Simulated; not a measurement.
# K2CdSe2F6, PBE: a self-consistent calculation at fixed positions

Program: an electronic-structure code (development build), plane waves with its own PAW datasets. The cell is a known structure type with other elements put in, at an estimated volume. It was generated, and needn't be a real material.

## Input

Lengths are in Å, energies in eV and positions fractional. Keys for the starting density, mixing and convergence are left out.

```yaml
crystal:
  lattice:
    - [5.853743, 0.0, 0.0]
    - [-2.926871, 5.06949, 0.0]
    - [0.0, -3.379657, 6.48941]
  atoms:
    - { symbol: K, position: [0.80396, 0.60782, 0.41178] }
    - { symbol: K, position: [0.19604, 0.39218, 0.58822] }
    - { symbol: Cd, position: [0.0, 0.0, 0.0] }
    - { symbol: Se, position: [0.624, 0.2479, 0.8719] }
    - { symbol: Se, position: [0.376, 0.7521, 0.1281] }
    - { symbol: F, position: [0.74196, 0.01822, 0.76018] }
    - { symbol: F, position: [0.74196, 0.48392, 0.76018] }
    - { symbol: F, position: [0.27626, 0.01822, 0.76018] }
    - { symbol: F, position: [0.25804, 0.98178, 0.23982] }
    - { symbol: F, position: [0.72374, 0.98178, 0.23982] }
    - { symbol: F, position: [0.25804, 0.51608, 0.23982] }
kpoints:
  mp_grid: { grid: [4, 4, 3], shift: [0.0, 0.5, 0.0] }
magnetization:
  spin_polarized: false
scf:
  occupations: { method: cold, width: 0.0781 }
  lower_state_search: "off"
hamiltonian:
  pseudopotentials: { kind: paw }
  xc: pbe
basis:
  ecutwfc: 420
```

## Result

- Free energy: -27108.0588 eV per cell, -2464.3690 eV per atom (its zero depends on the PAW datasets)
- Energy extrapolated to zero smearing: -27108.0574 eV per cell
- Valence electrons: 112
- k-points at the start of the run: 24
- Spin: not polarised

Electrons near each atom are the smooth valence density's integral over a sphere (radii in Å: K 1.40, Cd 1.40, Se 1.40, F 0.96). The spheres may overlap, only waves up to 11 Å⁻¹ are summed, and the values aren't ionic charges.

| Atom | Electrons |
|---|---|
| K 1 | 7.81 |
| K 2 | 7.81 |
| Cd 3 | 18.69 |
| Se 4 | 16.62 |
| Se 5 | 16.62 |
| F 6 | 6.79 |
| F 7 | 6.80 |
| F 8 | 6.79 |
| F 9 | 6.79 |
| F 10 | 6.79 |
| F 11 | 6.80 |

Long-wave Fourier components of the smooth valence density, as its integral over the cell times exp(-iG·r), in electrons:

| h k l | d, Å | Re | Im |
|---|---|---|---|
| 0 0 1 | 6.489 | 28.0 | 0.00 |
| 1 -1 0 | 4.906 | -0.99 | 0.00 |
| 1 0 0 | 4.906 | -0.97 | 0.00 |
| 0 1 -1 | 4.906 | -0.96 | 0.00 |
| 1 0 -1 | 4.496 | 18.8 | 0.00 |
| 0 1 0 | 4.496 | 18.8 | 0.00 |
| 1 -1 1 | 4.496 | 18.8 | 0.00 |
| 1 -1 -1 | 3.511 | -18.1 | 0.00 |
| 0 1 -2 | 3.511 | -18.1 | 0.00 |
| 1 0 1 | 3.511 | -18.1 | 0.00 |
| 0 0 2 | 3.245 | -15.0 | 0.00 |
| 1 0 -2 | 3.088 | 43.7 | 0.00 |
| 0 1 1 | 3.088 | 43.8 | 0.00 |
| 1 -1 2 | 3.088 | 43.7 | 0.00 |

This state isn't known to be the ground state.
